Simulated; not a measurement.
# Au3Y3In3, PBE: a self-consistent calculation at fixed positions

Program: an electronic-structure code (development build), plane waves with its own PAW datasets. The cell is disordered. It was generated, and needn't be a real material.

## Input

Lengths are in Å, energies in eV and positions fractional. Keys for the starting density, mixing and convergence are left out.

```yaml
crystal:
  lattice:
    - [6.726864, 0.022369, 0.272121]
    - [0.87569, 6.556924, -0.833138]
    - [0.740954, 0.27776, 4.534281]
  atoms:
    - { symbol: Au, position: [0.500183, 0.541315, 0.303562] }
    - { symbol: Au, position: [0.623687, 0.417913, 0.754861] }
    - { symbol: "Y", position: [0.069322, 0.816074, 0.80327] }
    - { symbol: "Y", position: [0.526875, 0.845635, 0.88712] }
    - { symbol: "Y", position: [0.741969, 0.073422, 0.335996] }
    - { symbol: Au, position: [0.936863, 0.35852, 0.963119] }
    - { symbol: In, position: [0.316977, 0.224617, 0.772898] }
    - { symbol: In, position: [0.175392, 0.371576, 0.330427] }
    - { symbol: In, position: [0.844594, 0.640605, 0.397626] }
kpoints:
  mp_grid: { grid: [3, 3, 4], shift: [0.0, 0.5, 0.0] }
magnetization:
  spin_polarized: false
scf:
  occupations: { method: fermi_dirac }
  lower_state_search: "off"
hamiltonian:
  pseudopotentials: { kind: paw }
  xc: pbe
basis:
  ecutwfc: 420
```

## Result

- Free energy: -67785.3052 eV per cell, -7531.7006 eV per atom (its zero depends on the PAW datasets)
- Energy extrapolated to zero smearing: -67785.2228 eV per cell
- Valence electrons: 129
- k-points at the start of the run: 19
- Spin: not polarised

Electrons near each atom are the smooth valence density's integral over a sphere (radii in Å: Au 1.40, Y 1.40, In 1.40). The spheres may overlap, only waves up to 11 Å⁻¹ are summed, and the values aren't ionic charges.

| Atom | Electrons |
|---|---|
| Au 1 | 18.18 |
| Au 2 | 18.35 |
| Y 3 | 8.88 |
| Y 4 | 9.07 |
| Y 5 | 9.00 |
| Au 6 | 18.20 |
| In 7 | 11.91 |
| In 8 | 11.86 |
| In 9 | 11.97 |

Long-wave Fourier components of the smooth valence density, as its integral over the cell times exp(-iG·r), in electrons:

| h k l | d, Å | Re | Im |
|---|---|---|---|
| 0 1 0 | 6.595 | -38.3 | -16.1 |
| 1 0 0 | 6.529 | -7.82 | 14.3 |
| 1 1 0 | 5.006 | -0.72 | -11.6 |
| 0 0 1 | 4.498 | 3.15 | 5.11 |
| 1 -1 0 | 4.344 | 12.8 | -3.17 |
| 1 0 1 | 4.127 | 10.1 | -3.89 |
| 0 1 -1 | 3.844 | -4.24 | -17.0 |
| 0 1 1 | 3.599 | 12.1 | 0.79 |
| 1 1 1 | 3.538 | 5.69 | -13.3 |
| 1 -1 1 | 3.461 | 9.81 | -1.04 |
| 1 0 -1 | 3.389 | 5.33 | 1.39 |
| 0 2 0 | 3.297 | 2.47 | 19.6 |
| 2 0 0 | 3.265 | 11.6 | -3.21 |
| 1 1 -1 | 3.182 | -6.64 | -18.3 |

This state isn't known to be the ground state.
